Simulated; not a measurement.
# As2Se4Be2, r2SCAN: a self-consistent calculation at fixed positions

Program: an electronic-structure code (development build), plane waves with its own PAW datasets. The cell is a known structure type with other elements put in, at an estimated volume, with no exact symmetry. It was generated, and needn't be a real material.

## Input

Lengths are in Å, energies in eV and positions fractional. Keys for the starting density, mixing and convergence are left out.

```yaml
crystal:
  lattice:
    - [-0.00310113, 5.37802741, -0.02053126]
    - [5.9197267, -2.69245089, 0.01410799]
    - [2.09708574, 0.01770159, -4.95173913]
  atoms:
    - { symbol: As, position: [0.561314, 0.563724, 0.667477] }
    - { symbol: As, position: [0.008377, 0.564564, 0.169014] }
    - { symbol: Se, position: [0.532211, 0.489841, 0.268983] }
    - { symbol: Se, position: [0.965705, 0.496011, 0.756114] }
    - { symbol: Se, position: [0.752725, 0.978252, 0.505474] }
    - { symbol: Se, position: [0.227915, 0.980035, 0.008028] }
    - { symbol: Be, position: [0.744794, 0.004302, 0.002291] }
    - { symbol: Be, position: [0.265319, 0.004405, 0.494089] }
kpoints:
  mp_grid: { grid: [4, 4, 4], shift: [0.5, 0.0, 0.5] }
magnetization:
  spin_polarized: false
scf:
  occupations: { method: fermi_dirac, width: 0.0426 }
  lower_state_search: "off"
hamiltonian:
  pseudopotentials: { kind: paw }
  xc: r2scan
basis:
  ecutwfc: 500
```

## Result

- Free energy: -31826.3545 eV per cell, -3978.2943 eV per atom (its zero depends on the PAW datasets)
- Energy extrapolated to zero smearing: -31826.3428 eV per cell
- Valence electrons: 98
- k-points at the start of the run: 32
- Spin: not polarised

Electrons near each atom are the smooth valence density's integral over a sphere (radii in Å: As 1.40, Se 1.40, Be 1.31). The spheres may overlap, only waves up to 11 Å⁻¹ are summed, and the values aren't ionic charges.

| Atom | Electrons |
|---|---|
| As 1 | 14.27 |
| As 2 | 14.23 |
| Se 3 | 15.16 |
| Se 4 | 15.14 |
| Se 5 | 15.13 |
| Se 6 | 15.13 |
| Be 7 | 1.25 |
| Be 8 | 1.26 |

Long-wave Fourier components of the smooth valence density, as its integral over the cell times exp(-iG·r), in electrons:

| h k l | d, Å | Re | Im |
|---|---|---|---|
| 0 1 0 | 5.451 | -21.6 | 12.5 |
| 0 0 1 | 4.953 | -1.21 | -0.25 |
| 1 -1 0 | 4.831 | 2.65 | -10.4 |
| 1 0 0 | 4.815 | 2.85 | 9.72 |
| 0 1 1 | 4.684 | 0.78 | -0.42 |
| 1 0 1 | 3.810 | 8.71 | -20.8 |
| 1 -1 -1 | 3.786 | -8.86 | -20.1 |
| 1 -1 1 | 3.203 | -18.2 | -27.3 |
| 1 0 -1 | 3.180 | 17.8 | -28.3 |
| 0 1 -1 | 3.112 | 1.33 | 0.21 |
| 1 1 1 | 3.048 | 4.90 | -22.3 |
| 1 -2 -1 | 3.044 | -5.03 | -22.3 |
| 1 -2 0 | 3.017 | 0.41 | 7.77 |
| 1 1 0 | 3.005 | -0.20 | -6.40 |

This state isn't known to be the ground state.
